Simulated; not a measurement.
# B2Os2Nd, a composed functional: a self-consistent calculation at fixed positions

Program: an electronic-structure code (development build), plane waves with its own PAW datasets. The cell is a known structure type with other elements put in, at an estimated volume. It was generated, and needn't be a real material.

## Input

Lengths are in Å, energies in eV and positions fractional. Keys for the starting density, mixing and convergence are left out.

```yaml
crystal:
  lattice:
    - [0.0, 3.847794, 0.0]
    - [3.847794, 0.0, 0.0]
    - [1.923897, 1.923897, -4.564675]
  atoms:
    - { symbol: B, position: [0.375, 0.375, 0.25] }
    - { symbol: B, position: [0.625, 0.625, 0.75] }
    - { symbol: Os, position: [0.75, 0.25, 0.5] }
    - { symbol: Os, position: [0.25, 0.75, 0.5] }
    - { symbol: Nd, position: [0.0, 0.0, 0.0] }
kpoints:
  mp_grid: { grid: [3, 3, 3], shift: [0, 0, 0] }
magnetization:
  spin_polarized: false
scf:
  occupations: { method: gaussian, width: 0.0199 }
hamiltonian:
  pseudopotentials: { kind: paw }
  xc: { exchange: pbesol, correlation: pbesol, exx: { coeff: 0.09 } }
basis:
  ecutwfc: 420
```

## Result

The hybrid ran on the mesh above. Its free energy and density were then corrected to a 5×5×4 mesh, by adding the change that a PBEsol run showed between the two meshes.

- Free energy: -30078.5510 eV per cell, -6015.7102 eV per atom (its zero depends on the PAW datasets)
- Valence electrons: 52
- Spin: not polarised

Electrons near each atom are the smooth valence density's integral over a sphere (radii in Å: B 1.15, Os 1.40, Nd 1.40). The spheres may overlap, only waves up to 11 Å⁻¹ are summed, and the values aren't ionic charges.

| Atom | Electrons |
|---|---|
| B 1 | 2.95 |
| B 2 | 2.95 |
| Os 3 | 15.27 |
| Os 4 | 15.27 |
| Nd 5 | 11.72 |

Long-wave Fourier components of the smooth valence density, as its integral over the cell times exp(-iG·r), in electrons:

| h k l | d, Å | Re | Im |
|---|---|---|---|
| 0 0 1 | 4.565 | -15.0 | 0.00 |
| 0 1 0 | 3.546 | 5.48 | 0.00 |
| 0 1 1 | 3.546 | 5.48 | 0.00 |
| 1 0 0 | 3.546 | 5.50 | 0.00 |
| 1 0 1 | 3.546 | 5.50 | 0.00 |
| 1 1 1 | 2.721 | -8.31 | 0.00 |
| 1 -1 0 | 2.721 | -8.31 | 0.00 |
| 0 1 2 | 2.387 | 5.73 | 0.00 |
| 0 1 -1 | 2.387 | 5.73 | 0.00 |
| 1 0 2 | 2.387 | 5.73 | 0.00 |
| 1 0 -1 | 2.387 | 5.73 | 0.00 |
| 1 1 0 | 2.337 | 17.6 | 0.00 |
| 1 1 2 | 2.337 | 17.6 | 0.00 |
| 1 -1 1 | 2.337 | 17.6 | 0.00 |

A later search on this cell and these settings reached a lower state, so the state above isn't the ground state.
